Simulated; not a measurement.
# K2CdSe2O6, PBE: a self-consistent calculation at fixed positions

Program: an electronic-structure code (development build), plane waves with its own PAW datasets. The cell is disordered. It was generated, and needn't be a real material.

## Input

Lengths are in Å, energies in eV and positions fractional. Keys for the starting density, mixing and convergence are left out.

```yaml
crystal:
  lattice:
    - [6.585365, -0.147058, 0.665437]
    - [-0.402843, 5.32002, -0.032755]
    - [-0.73886, 0.092378, 5.732805]
  atoms:
    - { symbol: K, position: [0.961718, 0.929996, 0.607316] }
    - { symbol: K, position: [0.470757, 0.504567, 0.968851] }
    - { symbol: Cd, position: [0.428507, 0.874971, 0.41611] }
    - { symbol: Se, position: [0.820037, 0.420086, 0.346498] }
    - { symbol: Se, position: [0.947201, 0.413211, 0.920446] }
    - { symbol: O, position: [0.550704, 0.283071, 0.554984] }
    - { symbol: O, position: [0.163459, 0.098146, 0.024882] }
    - { symbol: O, position: [0.155427, 0.417593, 0.288185] }
    - { symbol: O, position: [0.853382, 0.778349, 0.064446] }
    - { symbol: O, position: [0.137199, 0.750487, 0.120544] }
    - { symbol: O, position: [0.380242, 0.996263, 0.835322] }
kpoints:
  mp_grid: { grid: [3, 4, 3], shift: [0.0, 0.0, 0.5] }
magnetization:
  spin_polarized: false
scf:
  occupations: { method: fermi_dirac, width: 0.1341 }
  lower_state_search: "off"
hamiltonian:
  pseudopotentials: { kind: paw }
  xc: pbe
basis:
  ecutwfc: 420
```

## Result

- Free energy: -25654.9640 eV per cell, -2332.2695 eV per atom (its zero depends on the PAW datasets)
- Energy extrapolated to zero smearing: -25654.7110 eV per cell
- Valence electrons: 106
- k-points at the start of the run: 19
- Spin: not polarised

Electrons near each atom are the smooth valence density's integral over a sphere (radii in Å: K 1.40, Cd 1.40, Se 1.40, O 0.95). The spheres may overlap, only waves up to 11 Å⁻¹ are summed, and the values aren't ionic charges.

| Atom | Electrons |
|---|---|
| K 1 | 7.87 |
| K 2 | 7.88 |
| Cd 3 | 18.44 |
| Se 4 | 14.71 |
| Se 5 | 14.66 |
| O 6 | 5.35 |
| O 7 | 5.25 |
| O 8 | 5.32 |
| O 9 | 5.33 |
| O 10 | 5.27 |
| O 11 | 5.29 |

Long-wave Fourier components of the smooth valence density, as its integral over the cell times exp(-iG·r), in electrons:

| h k l | d, Å | Re | Im |
|---|---|---|---|
| 1 0 0 | 6.587 | 6.99 | -1.02 |
| 0 0 1 | 5.778 | 1.49 | -13.1 |
| 0 1 0 | 5.309 | -7.40 | 1.19 |
| 1 0 -1 | 4.401 | 18.9 | -4.57 |
| 1 -1 0 | 4.345 | -25.0 | -10.8 |
| 1 0 1 | 4.288 | 18.7 | -5.38 |
| 1 1 0 | 3.950 | -6.89 | -26.6 |
| 0 1 1 | 3.943 | -7.35 | 4.92 |
| 0 1 -1 | 3.877 | -19.4 | -10.7 |
| 1 -1 -1 | 3.526 | 10.9 | -11.2 |
| 1 -1 1 | 3.422 | 14.5 | 10.6 |
| 2 0 0 | 3.293 | 18.6 | 25.0 |
| 1 1 -1 | 3.265 | 3.86 | 0.51 |
| 1 1 1 | 3.256 | -12.3 | 6.15 |

This state isn't known to be the ground state.
